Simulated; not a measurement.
# Pt4Gd2Ge2, a composed functional: a self-consistent calculation at fixed positions

Program: an electronic-structure code (development build), plane waves with its own PAW datasets. The cell is a known structure type with other elements put in, at an estimated volume. It was generated, and needn't be a real material.

## Input

Lengths are in Å, energies in eV and positions fractional. Keys for the starting density, mixing and convergence are left out.

```yaml
crystal:
  lattice:
    - [2.192635, 3.797755, 0.0]
    - [-2.192635, 3.797755, 0.0]
    - [0.0, 0.0, 8.773444]
  atoms:
    - { symbol: Pt, position: [0.3333, 0.3334, 0.586] }
    - { symbol: Pt, position: [0.6666, 0.6667, 0.086] }
    - { symbol: Pt, position: [0.3333, 0.3334, 0.914] }
    - { symbol: Pt, position: [0.6667, 0.6667, 0.414] }
    - { symbol: Gd, position: [0.3333, 0.3334, 0.25] }
    - { symbol: Gd, position: [0.6666, 0.6667, 0.75] }
    - { symbol: Ge, position: [0.0, 0.0, 0.0] }
    - { symbol: Ge, position: [0.0, 0.0, 0.5] }
kpoints:
  mp_grid: { grid: [5, 5, 2], shift: [0.0, 0.0, 0.5] }
magnetization:
  spin_polarized: false
scf:
  occupations: { method: fermi_dirac, width: 0.0808 }
  lower_state_search: "off"
hamiltonian:
  pseudopotentials: { kind: paw }
  xc: { exchange: pbe, correlation: none }
basis:
  ecutwfc: 420
```

## Result

- Free energy: -76529.3419 eV per cell, -9566.1677 eV per atom (its zero depends on the PAW datasets)
- Energy extrapolated to zero smearing: -76528.9899 eV per cell
- Valence electrons: 136
- k-points at the start of the run: 25
- Spin: not polarised

Electrons near each atom are the smooth valence density's integral over a sphere (radii in Å: Pt 1.40, Gd 1.40, Ge 1.40). The spheres may overlap, only waves up to 11 Å⁻¹ are summed, and the values aren't ionic charges.

| Atom | Electrons |
|---|---|
| Pt 1 | 17.16 |
| Pt 2 | 17.16 |
| Pt 3 | 17.16 |
| Pt 4 | 17.16 |
| Gd 5 | 16.03 |
| Gd 6 | 16.03 |
| Ge 7 | 13.15 |
| Ge 8 | 13.15 |

Long-wave Fourier components of the smooth valence density, as its integral over the cell times exp(-iG·r), in electrons:

| h k l | d, Å | Re | Im |
|---|---|---|---|
| 0 0 2 | 4.387 | 22.2 | 0.00 |
| 1 0 0 | 3.798 | -16.9 | -0.01 |
| 0 1 0 | 3.798 | -16.9 | 0.01 |
| 1 1 0 | 3.798 | -16.9 | 0.00 |
| 1 0 1 | 3.485 | 1.47 | -0.01 |
| 1 0 -1 | 3.485 | -1.48 | 0.00 |
| 0 1 1 | 3.485 | 1.48 | 0.00 |
| 0 1 -1 | 3.485 | -1.48 | 0.00 |
| 1 1 1 | 3.485 | -1.47 | 0.00 |
| 1 1 -1 | 3.485 | 1.48 | -0.01 |
| 0 1 2 | 2.871 | 19.2 | 0.00 |
| 0 1 -2 | 2.871 | 19.2 | 0.00 |
| 1 0 2 | 2.871 | 19.2 | 0.01 |
| 1 0 -2 | 2.871 | 19.2 | 0.00 |

A later search on this cell and these settings reached a lower state, so the state above isn't the ground state.
